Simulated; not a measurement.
# Sr2H2BrI, a composed functional: a self-consistent calculation at fixed positions

Program: an electronic-structure code (development build), plane waves with its own PAW datasets. The cell is a crystal's, with a point defect. It was generated, and needn't be a real material.

## Input

Lengths are in Å, energies in eV and positions fractional. Keys for the starting density, mixing and convergence are left out.

```yaml
crystal:
  lattice:
    - [4.453188, 0.028814, 0.081642]
    - [0.028814, 4.467798, 0.017377]
    - [0.139909, 0.029779, 7.738486]
  atoms:
    - { symbol: Sr, position: [0.029318, 0.560902, 0.122295] }
    - { symbol: Sr, position: [0.495432, 0.006742, 0.822372] }
    - { symbol: H, position: [0.056525, 0.999418, 0.988599] }
    - { symbol: H, position: [0.518303, 0.509671, 0.043263] }
    - { symbol: Br, position: [0.875295, 0.494149, 0.705223] }
    - { symbol: I, position: [0.487636, 0.956387, 0.312473] }
kpoints:
  mp_grid: { grid: [4, 4, 3], shift: [0.0, 0.5, 0.0] }
magnetization:
  spin_polarized: false
scf:
  occupations: { method: fermi_dirac }
  lower_state_search: "off"
hamiltonian:
  pseudopotentials: { kind: paw }
  xc: { exchange: r2scan, correlation: pbe }
basis:
  ecutwfc: 500
```

## Result

- Free energy: -17469.5667 eV per cell, -2911.5944 eV per atom (its zero depends on the PAW datasets)
- Energy extrapolated to zero smearing: -17469.5667 eV per cell
- Valence electrons: 46
- k-points at the start of the run: 24
- Spin: not polarised

Electrons near each atom are the smooth valence density's integral over a sphere (radii in Å: Sr 1.40, H 0.66, Br 1.40, I 1.40). The spheres may overlap, only waves up to 11 Å⁻¹ are summed, and the values aren't ionic charges.

| Atom | Electrons |
|---|---|
| Sr 1 | 8.06 |
| Sr 2 | 7.99 |
| H 3 | 0.69 |
| H 4 | 0.67 |
| Br 5 | 6.19 |
| I 6 | 15.17 |

Long-wave Fourier components of the smooth valence density, as its integral over the cell times exp(-iG·r), in electrons:

| h k l | d, Å | Re | Im |
|---|---|---|---|
| 0 0 1 | 7.734 | 4.22 | -7.01 |
| 0 1 0 | 4.467 | 8.36 | 5.68 |
| 1 0 0 | 4.451 | -9.94 | 0.77 |
| 1 0 1 | 3.920 | 1.05 | 3.59 |
| 0 1 1 | 3.881 | 0.34 | -5.21 |
| 0 0 2 | 3.867 | -13.7 | 4.84 |
| 0 1 -1 | 3.856 | -9.70 | 5.83 |
| 1 0 -1 | 3.798 | 9.66 | -6.63 |
| 1 1 0 | 3.173 | -19.5 | -3.76 |
| 1 -1 0 | 3.133 | -20.5 | -1.77 |
| 1 0 2 | 2.973 | 9.40 | -17.2 |
| 1 1 1 | 2.968 | 1.39 | 8.46 |
| 0 1 2 | 2.935 | -7.33 | 14.9 |
| 1 -1 1 | 2.925 | 3.96 | 4.52 |

This state isn't known to be the ground state.
